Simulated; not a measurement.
# Sn2Sm2Pt4, PBE: a self-consistent calculation at fixed positions

Program: an electronic-structure code (development build), plane waves with its own PAW datasets. The cell is a known structure type with other elements put in, then strained and with its atoms displaced. It was generated, and needn't be a real material.

## Input

Lengths are in Å, energies in eV and positions fractional. Keys for the starting density, mixing and convergence are left out.

```yaml
crystal:
  lattice:
    - [2.293142, 4.020959, -0.064864]
    - [-2.267866, 4.006365, -0.033859]
    - [-0.061618, -0.113274, 9.152408]
  atoms:
    - { symbol: Sn, position: [0.025553, 0.975936, 0.994982] }
    - { symbol: Sn, position: [0.943816, 0.994453, 0.477229] }
    - { symbol: Sm, position: [0.312307, 0.330633, 0.221349] }
    - { symbol: Sm, position: [0.675114, 0.623831, 0.755996] }
    - { symbol: Pt, position: [0.341378, 0.341556, 0.568792] }
    - { symbol: Pt, position: [0.711661, 0.6657, 0.092795] }
    - { symbol: Pt, position: [0.368647, 0.38087, 0.92491] }
    - { symbol: Pt, position: [0.707542, 0.598903, 0.399434] }
kpoints:
  mp_grid: { grid: [5, 5, 2], shift: [0.0, 0.0, 0.0] }
magnetization:
  spin_polarized: false
scf:
  occupations: { method: fermi_dirac }
  lower_state_search: "off"
hamiltonian:
  pseudopotentials: { kind: paw }
  xc: pbe
basis:
  ecutwfc: 420
```

## Result

- Free energy: -78626.1017 eV per cell, -9828.2627 eV per atom (its zero depends on the PAW datasets)
- Energy extrapolated to zero smearing: -78625.3207 eV per cell
- Valence electrons: 132
- k-points at the start of the run: 26
- Spin: not polarised

Electrons near each atom are the smooth valence density's integral over a sphere (radii in Å: Sn 1.40, Sm 1.40, Pt 1.40). The spheres may overlap, only waves up to 11 Å⁻¹ are summed, and the values aren't ionic charges.

| Atom | Electrons |
|---|---|
| Sn 1 | 12.53 |
| Sn 2 | 12.47 |
| Sm 3 | 13.89 |
| Sm 4 | 13.72 |
| Pt 5 | 17.00 |
| Pt 6 | 17.13 |
| Pt 7 | 17.19 |
| Pt 8 | 17.08 |

Long-wave Fourier components of the smooth valence density, as its integral over the cell times exp(-iG·r), in electrons:

| h k l | d, Å | Re | Im |
|---|---|---|---|
| 0 0 1 | 9.150 | 3.49 | -5.79 |
| 0 0 2 | 4.575 | 25.8 | 1.59 |
| 1 1 0 | 4.013 | -10.7 | 5.62 |
| 1 0 0 | 3.975 | -13.0 | 6.31 |
| 0 1 0 | 3.955 | -28.0 | -1.06 |
| 1 1 -1 | 3.708 | 4.61 | -7.35 |
| 1 0 -1 | 3.679 | -6.42 | 0.66 |
| 1 1 1 | 3.642 | -4.27 | 8.17 |
| 0 1 -1 | 3.631 | -3.04 | 5.88 |
| 0 1 1 | 3.630 | 2.61 | 3.98 |
| 1 0 1 | 3.615 | 3.31 | -9.23 |
| 1 1 -2 | 3.054 | 12.4 | 0.19 |
| 0 0 3 | 3.050 | -4.55 | -3.61 |
| 1 0 -2 | 3.037 | 17.4 | -3.87 |

This state isn't known to be the ground state.
